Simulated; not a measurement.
# Rb2Na2Ag2, PBE: a self-consistent calculation at fixed positions

Program: an electronic-structure code (development build), plane waves with its own PAW datasets. The cell is a known structure type with other elements put in, at an estimated volume. It was generated, and needn't be a real material.

## Input

Lengths are in Å, energies in eV and positions fractional. Keys for the starting density, mixing and convergence are left out.

```yaml
crystal:
  lattice:
    - [4.668581, 0.0, 0.0]
    - [0.0, 4.668581, 0.0]
    - [0.0, 0.0, 7.514865]
  atoms:
    - { symbol: Rb, position: [0.0, 0.5, 0.6493] }
    - { symbol: Rb, position: [0.5, 0.0, 0.3507] }
    - { symbol: Na, position: [0.0, 0.0, 0.0] }
    - { symbol: Na, position: [0.5, 0.5, 0.0] }
    - { symbol: Ag, position: [0.0, 0.5, 0.2056] }
    - { symbol: Ag, position: [0.5, 0.0, 0.7944] }
kpoints:
  mp_grid: { grid: [4, 4, 3], shift: [0.0, 0.0, 0.0] }
magnetization:
  spin_polarized: false
scf:
  occupations: { method: fermi_dirac }
  lower_state_search: "off"
hamiltonian:
  pseudopotentials: { kind: paw }
  xc: pbe
basis:
  ecutwfc: 420
```

## Result

- Free energy: -24687.1869 eV per cell, -4114.5312 eV per atom (its zero depends on the PAW datasets)
- Energy extrapolated to zero smearing: -24687.1397 eV per cell
- Valence electrons: 74
- k-points at the start of the run: 12
- Spin: not polarised

Electrons near each atom are the smooth valence density's integral over a sphere (radii in Å: Rb 1.40, Na 1.40, Ag 1.40). The spheres may overlap, only waves up to 11 Å⁻¹ are summed, and the values aren't ionic charges.

| Atom | Electrons |
|---|---|
| Rb 1 | 7.50 |
| Rb 2 | 7.50 |
| Na 3 | 8.47 |
| Na 4 | 8.47 |
| Ag 5 | 18.10 |
| Ag 6 | 18.10 |

Long-wave Fourier components of the smooth valence density, as its integral over the cell times exp(-iG·r), in electrons:

| h k l | d, Å | Re | Im |
|---|---|---|---|
| 0 0 1 | 7.515 | 17.5 | 0.00 |
| 0 1 1 | 3.966 | 0.00 | 19.8 |
| 0 1 -1 | 3.966 | 0.00 | -19.8 |
| 1 0 1 | 3.966 | 0.00 | -19.8 |
| 1 0 -1 | 3.966 | 0.00 | 19.8 |
| 0 0 2 | 3.757 | -13.4 | 0.00 |
| 1 1 0 | 3.301 | -22.5 | 0.00 |
| 1 -1 0 | 3.301 | -22.5 | 0.00 |
| 1 1 1 | 3.022 | 11.3 | 0.00 |
| 1 1 -1 | 3.022 | 11.3 | 0.00 |
| 1 -1 1 | 3.022 | 11.3 | 0.00 |
| 1 -1 -1 | 3.022 | 11.3 | 0.00 |
| 0 1 2 | 2.927 | 0.00 | 20.8 |
| 0 1 -2 | 2.927 | 0.00 | -20.8 |

This state isn't known to be the ground state.
